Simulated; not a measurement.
# Ge2BLi4, a composed functional: a self-consistent calculation at fixed positions

Program: an electronic-structure code (development build), plane waves with its own PAW datasets. The cell is a slab in vacuum. It was generated, and needn't be a real material.

## Input

Lengths are in Å, energies in eV and positions fractional. Keys for the starting density, mixing and convergence are left out.

```yaml
crystal:
  lattice:
    - [4.440496, 0.0, 0.0]
    - [2.129072, 10.941461, 0.0]
    - [0.0, 0.0, 17.49440907]
  atoms:
    - { symbol: Ge, position: [0.643, 0.077443, 0.49677417] }
    - { symbol: Ge, position: [0.394724, 0.644733, 0.50318957] }
    - { symbol: B, position: [0.053954, 0.233089, 0.51413049] }
    - { symbol: Li, position: [0.488797, 0.372667, 0.50201682] }
    - { symbol: Li, position: [0.223895, 0.962675, 0.50689614] }
    - { symbol: Li, position: [0.76, 0.820848, 0.50953624] }
    - { symbol: Li, position: [0.936851, 0.506494, 0.48586951] }
kpoints:
  mp_grid: { grid: [4, 2, 1], shift: [0.5, 0.0, 0.0] }
magnetization:
  spin_polarized: false
scf:
  occupations: { method: fermi_dirac }
  lower_state_search: "off"
hamiltonian:
  pseudopotentials: { kind: paw }
  xc: { exchange: { rpw86: 0.55, pbe: 0.45 }, correlation: pbe }
efield:
  axis: 3
  dipole_correction: true
basis:
  ecutwfc: 420
```

## Result

- Free energy: -9598.2344 eV per cell, -1371.1763 eV per atom (its zero depends on the PAW datasets)
- Energy extrapolated to zero smearing: -9598.1320 eV per cell
- Valence electrons: 43
- k-points at the start of the run: 4
- Spin: not polarised

Electrons near each atom are the smooth valence density's integral over a sphere (radii in Å: Ge 1.40, B 1.15, Li 1.40). The spheres may overlap, only waves up to 11 Å⁻¹ are summed, and the values aren't ionic charges.

| Atom | Electrons |
|---|---|
| Ge 1 | 12.58 |
| Ge 2 | 12.58 |
| B 3 | 2.04 |
| Li 4 | 2.43 |
| Li 5 | 2.60 |
| Li 6 | 2.47 |
| Li 7 | 2.51 |

Long-wave Fourier components of the smooth valence density, as its integral over the cell times exp(-iG·r), in electrons:

| h k l | d, Å | Re | Im |
|---|---|---|---|
| 0 0 1 | 17.494 | -42.2 | 0.35 |
| 0 1 0 | 10.941 | 3.14 | 2.80 |
| 0 1 1 | 9.277 | -3.32 | -2.79 |
| 0 1 -1 | 9.277 | -2.88 | -2.80 |
| 0 0 2 | 8.747 | 40.0 | -0.64 |
| 0 1 2 | 6.832 | 3.41 | 2.79 |
| 0 1 -2 | 6.832 | 2.54 | 2.78 |
| 0 0 3 | 5.832 | -37.0 | 0.85 |
| 0 2 0 | 5.471 | 4.47 | -17.6 |
| 0 2 1 | 5.221 | -4.58 | 16.8 |
| 0 2 -1 | 5.221 | -4.32 | 17.9 |
| 0 1 3 | 5.146 | -3.46 | -2.80 |
| 0 1 -3 | 5.146 | -2.13 | -2.75 |
| 0 2 2 | 4.638 | 4.66 | -15.6 |

This state isn't known to be the ground state.
